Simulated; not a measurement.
# LuNd3NGa10, r2SCAN: a self-consistent calculation at fixed positions

Program: an electronic-structure code (development build), plane waves with its own PAW datasets. The cell is a stack of two films. It was generated, and needn't be a real material.

## Input

Lengths are in Å, energies in eV and positions fractional. Keys for the starting density, mixing and convergence are left out.

```yaml
crystal:
  lattice:
    - [4.683753, 0.003627, -0.042364]
    - [-0.003627, -4.634872, 0.079859]
    - [-0.130394, -0.245806, 14.470628]
  atoms:
    - { symbol: Lu, position: [0.963458, 0.968911, 0.287214] }
    - { symbol: Nd, position: [0.952559, 0.458261, 0.092969] }
    - { symbol: Nd, position: [0.480446, 0.45441, 0.281324] }
    - { symbol: Nd, position: [0.464148, 0.959318, 0.097871] }
    - { symbol: "N", position: [0.466461, 0.476039, 0.096801] }
    - { symbol: Ga, position: [0.042636, 0.180567, 0.755181] }
    - { symbol: Ga, position: [0.550407, 0.661252, 0.755071] }
    - { symbol: Ga, position: [0.53805, 0.15212, 0.459372] }
    - { symbol: Ga, position: [0.042683, 0.663723, 0.482589] }
    - { symbol: Ga, position: [0.549735, 0.170157, 0.857718] }
    - { symbol: Ga, position: [0.054538, 0.661498, 0.664613] }
    - { symbol: Ga, position: [0.048266, 0.178402, 0.933944] }
    - { symbol: Ga, position: [0.555851, 0.674262, 0.929982] }
    - { symbol: Ga, position: [0.537935, 0.683311, 0.582094] }
    - { symbol: Ga, position: [0.065478, 0.177579, 0.58533] }
kpoints:
  mp_grid: { grid: [4, 4, 2], shift: [0.0, 0.0, 0.5] }
magnetization:
  spin_polarized: false
scf:
  occupations: { method: fermi_dirac }
  lower_state_search: standard
hamiltonian:
  pseudopotentials: { kind: paw }
  xc: r2scan
basis:
  ecutwfc: 500
```

## Result

- Free energy: -75059.1497 eV per cell, -5003.9433 eV per atom (its zero depends on the PAW datasets)
- Energy extrapolated to zero smearing: -75058.6950 eV per cell
- Valence electrons: 202
- k-points at the start of the run: 16
- Spin: not polarised

Electrons near each atom are the smooth valence density's integral over a sphere (radii in Å: Lu 1.40, Nd 1.40, N 1.02, Ga 1.40). The spheres may overlap, only waves up to 11 Å⁻¹ are summed, and the values aren't ionic charges.

| Atom | Electrons |
|---|---|
| Lu 1 | 22.84 |
| Nd 2 | 11.74 |
| Nd 3 | 11.60 |
| Nd 4 | 11.76 |
| N 5 | 4.90 |
| Ga 6 | 12.09 |
| Ga 7 | 12.09 |
| Ga 8 | 11.85 |
| Ga 9 | 11.94 |
| Ga 10 | 12.21 |
| Ga 11 | 12.34 |
| Ga 12 | 12.10 |
| Ga 13 | 12.08 |
| Ga 14 | 12.07 |
| Ga 15 | 12.07 |

Long-wave Fourier components of the smooth valence density, as its integral over the cell times exp(-iG·r), in electrons:

| h k l | d, Å | Re | Im |
|---|---|---|---|
| 0 0 1 | 14.463 | -3.58 | 10.1 |
| 0 0 2 | 7.231 | -3.66 | -3.32 |
| 0 0 3 | 4.821 | 0.44 | 16.0 |
| 1 0 0 | 4.683 | 5.62 | 1.94 |
| 0 1 0 | 4.633 | 5.87 | 0.03 |
| 1 0 -1 | 4.479 | -21.3 | 10.5 |
| 0 1 1 | 4.457 | -1.64 | -24.1 |
| 1 0 1 | 4.432 | -12.8 | -0.14 |
| 0 1 -1 | 4.369 | -1.00 | -1.28 |
| 1 0 -2 | 3.963 | -1.25 | 7.86 |
| 0 1 2 | 3.963 | 8.55 | 17.8 |
| 1 0 2 | 3.899 | -22.5 | -14.9 |
| 0 1 -2 | 3.842 | -25.7 | -21.4 |
| 0 0 4 | 3.616 | 8.91 | -17.2 |

This state isn't known to be the ground state.
